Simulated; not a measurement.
# Pd3Y, PBE: a self-consistent calculation at fixed positions

Program: an electronic-structure code (development build), plane waves with its own PAW datasets. The cell is strained, with displaced atoms. It was generated, and needn't be a real material.

## Input

Lengths are in Å, energies in eV and positions fractional. Keys for the starting density, mixing and convergence are left out.

```yaml
crystal:
  lattice:
    - [4.113805, -0.008026, 0.000962]
    - [-0.008026, 4.121435, -0.013159]
    - [0.000962, -0.013159, 4.128662]
  atoms:
    - { symbol: Pd, position: [0.01003, 0.490281, 0.530497] }
    - { symbol: Pd, position: [0.508506, 0.001392, 0.514434] }
    - { symbol: Pd, position: [0.483347, 0.491377, 0.000363] }
    - { symbol: "Y", position: [0.017899, 0.003305, 0.969234] }
kpoints:
  mp_grid: { grid: [5, 5, 4], shift: [0.0, 0.0, 0.0] }
magnetization:
  spin_polarized: false
scf:
  occupations: { method: fermi_dirac }
  lower_state_search: "off"
hamiltonian:
  pseudopotentials: { kind: paw }
  xc: pbe
basis:
  ecutwfc: 420
```

## Result

- Free energy: -24770.4609 eV per cell, -6192.6152 eV per atom (its zero depends on the PAW datasets)
- Energy extrapolated to zero smearing: -24770.4304 eV per cell
- Valence electrons: 65
- k-points at the start of the run: 51
- Spin: not polarised

Electrons near each atom are the smooth valence density's integral over a sphere (radii in Å: Pd 1.40, Y 1.40). The spheres may overlap, only waves up to 11 Å⁻¹ are summed, and the values aren't ionic charges.

| Atom | Electrons |
|---|---|
| Pd 1 | 17.34 |
| Pd 2 | 17.33 |
| Pd 3 | 17.33 |
| Y 4 | 9.08 |

Long-wave Fourier components of the smooth valence density, as its integral over the cell times exp(-iG·r), in electrons:

| h k l | d, Å | Re | Im |
|---|---|---|---|
| 0 0 1 | 4.129 | -6.90 | 5.36 |
| 0 1 0 | 4.121 | -7.05 | -1.92 |
| 1 0 0 | 4.114 | -7.07 | -2.43 |
| 0 1 -1 | 2.926 | -6.74 | 0.17 |
| 1 -1 0 | 2.917 | -6.26 | 2.04 |
| 1 0 1 | 2.915 | -6.01 | 0.48 |
| 1 0 -1 | 2.913 | -6.38 | -3.82 |
| 0 1 1 | 2.908 | -6.40 | -0.06 |
| 1 1 0 | 2.906 | -6.48 | 1.85 |
| 1 -1 1 | 2.388 | 31.3 | -3.33 |
| 1 1 -1 | 2.381 | 31.3 | 2.31 |
| 1 -1 -1 | 2.377 | 31.5 | 0.49 |
| 1 1 1 | 2.372 | 31.2 | -1.52 |
| 0 0 2 | 2.064 | 25.4 | -3.22 |

This state isn't known to be the ground state.
